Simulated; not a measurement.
# GeP, revPBE: a self-consistent calculation at fixed positions

Program: an electronic-structure code (development build), plane waves with its own PAW datasets. The cell is a known structure type with other elements put in, at an estimated volume, with no exact symmetry. It was generated, and needn't be a real material.

## Input

Lengths are in Å, energies in eV and positions fractional. Keys for the starting density, mixing and convergence are left out.

```yaml
crystal:
  lattice:
    - [0.08934462, 3.55072187, -0.0338111]
    - [3.48650472, 0.08934462, -0.01630739]
    - [1.80061644, 1.84634714, -2.72696418]
  atoms:
    - { symbol: Ge, position: [0.936488, 0.001547, 0.953601] }
    - { symbol: P, position: [0.399123, 0.393369, 0.161978] }
kpoints:
  mp_grid: { grid: [6, 6, 7], shift: [0.0, 0.5, 0.5] }
magnetization:
  spin_polarized: false
scf:
  occupations: { method: gaussian, width: 0.0199 }
  lower_state_search: "off"
hamiltonian:
  pseudopotentials: { kind: paw }
  xc: revpbe
basis:
  ecutwfc: 420
```

## Result

- Free energy: -5056.4570 eV per cell, -2528.2285 eV per atom (its zero depends on the PAW datasets)
- Energy extrapolated to zero smearing: -5056.4569 eV per cell
- Valence electrons: 19
- k-points at the start of the run: 126
- Spin: not polarised

Electrons near each atom are the smooth valence density's integral over a sphere (radii in Å: Ge 1.40, P 1.39). The spheres may overlap, only waves up to 11 Å⁻¹ are summed, and the values aren't ionic charges.

| Atom | Electrons |
|---|---|
| Ge 1 | 13.29 |
| P 2 | 4.85 |

Long-wave Fourier components of the smooth valence density, as its integral over the cell times exp(-iG·r), in electrons:

| h k l | d, Å | Re | Im |
|---|---|---|---|
| 1 0 1 | 2.991 | 5.80 | 6.78 |
| 1 0 0 | 2.940 | 7.40 | 2.69 |
| 0 1 1 | 2.939 | 7.55 | 3.23 |
| 0 1 0 | 2.916 | 8.18 | -1.13 |
| 0 0 1 | 2.701 | 9.42 | 1.38 |
| 1 1 1 | 2.550 | 7.90 | 5.82 |
| 1 -1 0 | 2.425 | 8.72 | 3.31 |
| 1 1 2 | 1.873 | 3.96 | 5.61 |
| 1 1 0 | 1.836 | 6.28 | 2.65 |
| 1 -1 1 | 1.811 | 5.10 | 4.28 |
| 1 -1 -1 | 1.798 | 6.59 | 0.80 |
| 2 0 1 | 1.773 | 3.05 | 5.84 |
| 0 2 1 | 1.742 | 6.22 | 1.73 |
| 1 0 2 | 1.618 | 3.38 | 4.90 |

This state isn't known to be the ground state.
